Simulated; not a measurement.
# Se4MnSb2, PBE: a self-consistent calculation at fixed positions

Program: an electronic-structure code (development build), plane waves with its own PAW datasets. The cell is a known structure type with other elements put in, at an estimated volume. It was generated, and needn't be a real material.

## Input

Lengths are in Å, energies in eV and positions fractional. Keys for the starting density, mixing and convergence are left out.

```yaml
crystal:
  lattice:
    - [0.0, 5.976742, 0.0]
    - [5.976742, 0.0, 0.0]
    - [2.988371, 2.988371, -5.665058]
  atoms:
    - { symbol: Se, position: [0.382, 0.361, 0.766] }
    - { symbol: Se, position: [0.639, 0.148, 0.234] }
    - { symbol: Se, position: [0.852, 0.873, 0.766] }
    - { symbol: Se, position: [0.127, 0.618, 0.234] }
    - { symbol: Mn, position: [0.25, 0.75, 0.5] }
    - { symbol: Sb, position: [0.75, 0.25, 0.5] }
    - { symbol: Sb, position: [0.0, 0.0, 0.0] }
kpoints:
  mp_grid: { grid: [4, 4, 3], shift: [0.5, 0.5, 0.5] }
magnetization:
  spin_polarized: false
scf:
  occupations: { method: fermi_dirac }
  lower_state_search: "off"
hamiltonian:
  pseudopotentials: { kind: paw }
  xc: pbe
basis:
  ecutwfc: 420
```

## Result

- Free energy: -38740.2919 eV per cell, -5534.3274 eV per atom (its zero depends on the PAW datasets)
- Energy extrapolated to zero smearing: -38740.1116 eV per cell
- Valence electrons: 109
- k-points at the start of the run: 24
- Spin: not polarised

Electrons near each atom are the smooth valence density's integral over a sphere (radii in Å: Se 1.40, Mn 1.40, Sb 1.40). The spheres may overlap, only waves up to 11 Å⁻¹ are summed, and the values aren't ionic charges.

| Atom | Electrons |
|---|---|
| Se 1 | 15.09 |
| Se 2 | 15.09 |
| Se 3 | 15.08 |
| Se 4 | 15.08 |
| Mn 5 | 14.00 |
| Sb 6 | 13.24 |
| Sb 7 | 13.25 |

Long-wave Fourier components of the smooth valence density, as its integral over the cell times exp(-iG·r), in electrons:

| h k l | d, Å | Re | Im |
|---|---|---|---|
| 0 0 1 | 5.665 | -7.61 | 0.00 |
| 0 1 0 | 5.286 | 10.9 | -1.50 |
| 0 1 1 | 5.286 | 10.9 | 1.51 |
| 1 0 0 | 5.286 | 10.9 | 1.51 |
| 1 0 1 | 5.286 | 10.9 | -1.51 |
| 1 1 1 | 4.226 | -12.3 | 0.00 |
| 1 -1 0 | 4.226 | -12.3 | 0.00 |
| 1 1 0 | 3.387 | 30.4 | 46.3 |
| 1 1 2 | 3.387 | 30.4 | -46.3 |
| 1 -1 1 | 3.387 | 30.4 | 46.3 |
| 1 -1 -1 | 3.387 | 30.4 | -46.3 |
| 0 1 2 | 3.193 | 9.90 | 3.91 |
| 0 1 -1 | 3.193 | 9.90 | -3.91 |
| 1 0 2 | 3.193 | 9.90 | -3.91 |

This state isn't known to be the ground state.
